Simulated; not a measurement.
# Cd2O2, a composed functional: a self-consistent calculation at fixed positions

Program: an electronic-structure code (development build), plane waves with its own PAW datasets. The cell is a known structure type with other elements put in, then strained and with its atoms displaced. It was generated, and needn't be a real material.

## Input

Lengths are in Å, energies in eV and positions fractional. Keys for the starting density, mixing and convergence are left out.

```yaml
crystal:
  lattice:
    - [2.92472, 1.619352, -0.099123]
    - [3.057744, -1.847982, -0.039242]
    - [0.26729, 0.096925, -5.600217]
  atoms:
    - { symbol: Cd, position: [0.95053, 0.034569, 0.987179] }
    - { symbol: Cd, position: [0.542028, 0.501201, 0.490872] }
    - { symbol: O, position: [0.371221, 0.288381, 0.217469] }
    - { symbol: O, position: [0.736861, 0.65254, 0.829134] }
kpoints:
  mp_grid: { grid: [5, 4, 2], shift: [0, 0, 0] }
magnetization:
  spin_polarized: false
scf:
  occupations: { method: gaussian, width: 0.1455 }
hamiltonian:
  pseudopotentials: { kind: paw }
  xc:
    exchange: pbe
    correlation: pbe
    exx: { coeff: 0.222, omega: 0.131 }
basis:
  ecutwfc: 420
```

## Result

The hybrid ran on the mesh above. Its free energy and density were then corrected to a 6×6×3 mesh, by adding the change that a PBE run showed between the two meshes.

- Free energy: -17647.6106 eV per cell, -4411.9026 eV per atom (its zero depends on the PAW datasets)
- Valence electrons: 52
- k-points at the start of the run: 22
- Spin: not polarised

Electrons near each atom are the smooth valence density's integral over a sphere (radii in Å: Cd 1.40, O 0.95). The spheres may overlap, only waves up to 11 Å⁻¹ are summed, and the values aren't ionic charges.

| Atom | Electrons |
|---|---|
| Cd 1 | 18.98 |
| Cd 2 | 18.78 |
| O 3 | 5.67 |
| O 4 | 5.65 |

Long-wave Fourier components of the smooth valence density, as its integral over the cell times exp(-iG·r), in electrons:

| h k l | d, Å | Re | Im |
|---|---|---|---|
| 0 0 1 | 5.590 | 3.90 | -0.17 |
| 0 1 0 | 3.098 | -4.07 | -3.56 |
| 1 1 0 | 2.978 | 20.3 | -1.42 |
| 1 0 0 | 2.893 | -3.55 | 8.63 |
| 0 0 2 | 2.795 | 19.0 | 5.43 |
| 0 1 1 | 2.714 | 16.6 | -1.41 |
| 1 1 1 | 2.711 | 4.03 | 3.64 |
| 0 1 -1 | 2.705 | 30.2 | -2.52 |
| 1 0 1 | 2.643 | 16.2 | 5.99 |
| 1 1 -1 | 2.552 | -6.71 | 4.04 |
| 1 0 -1 | 2.502 | 28.1 | -2.11 |
| 1 1 2 | 2.116 | 25.4 | -1.82 |
| 1 0 2 | 2.081 | -2.36 | 6.95 |
| 0 1 2 | 2.079 | -1.65 | -1.37 |

This state isn't known to be the ground state.
